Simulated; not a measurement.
# CaTl, PBE: a self-consistent calculation at fixed positions

Program: an electronic-structure code (development build), plane waves with its own PAW datasets. The cell matches entry 9008809 of the Crystallography Open Database, at 0.975 times its volume per atom.

## Input

Lengths are in Å, energies in eV and positions fractional. Keys for the starting density, mixing and convergence are left out.

```yaml
crystal:
  lattice:
    - [3.815085, 0.0, 0.0]
    - [0.0, 3.815085, 0.0]
    - [0.0, 0.0, 3.815085]
  atoms:
    - { symbol: Ca, position: [0.0, 0.0, 0.0] }
    - { symbol: Tl, position: [0.5, 0.5, 0.5] }
kpoints:
  mp_grid: { grid: [5, 5, 5], shift: [0.5, 0.5, 0.5] }
magnetization:
  spin_polarized: false
scf:
  occupations: { method: fermi_dirac }
  lower_state_search: "off"
hamiltonian:
  pseudopotentials: { kind: paw }
  xc: pbe
basis:
  ecutwfc: 420
```

## Result

- Free energy: -13261.9103 eV per cell, -6630.9551 eV per atom (its zero depends on the PAW datasets)
- Energy extrapolated to zero smearing: -13261.8902 eV per cell
- Valence electrons: 23
- k-points at the start of the run: 10
- Spin: not polarised

Electrons near each atom are the smooth valence density's integral over a sphere (radii in Å: Ca 1.40, Tl 1.40). The spheres may overlap, only waves up to 11 Å⁻¹ are summed, and the values aren't ionic charges.

| Atom | Electrons |
|---|---|
| Ca 1 | 8.45 |
| Tl 2 | 11.35 |

Long-wave Fourier components of the smooth valence density, as its integral over the cell times exp(-iG·r), in electrons:

| h k l | d, Å | Re | Im |
|---|---|---|---|
| 0 0 1 | 3.815 | -1.99 | 0.00 |
| 0 1 0 | 3.815 | -1.99 | 0.00 |
| 1 0 0 | 3.815 | -1.99 | 0.00 |
| 0 1 1 | 2.698 | 11.1 | 0.00 |
| 0 1 -1 | 2.698 | 11.1 | 0.00 |
| 1 0 1 | 2.698 | 11.1 | 0.00 |
| 1 0 -1 | 2.698 | 11.1 | 0.00 |
| 1 1 0 | 2.698 | 11.1 | 0.00 |
| 1 -1 0 | 2.698 | 11.1 | 0.00 |
| 1 1 1 | 2.203 | -0.29 | 0.00 |
| 1 1 -1 | 2.203 | -0.29 | 0.00 |
| 1 -1 1 | 2.203 | -0.29 | 0.00 |
| 1 -1 -1 | 2.203 | -0.29 | 0.00 |
| 0 0 2 | 1.907 | 6.78 | 0.00 |

This state isn't known to be the ground state.
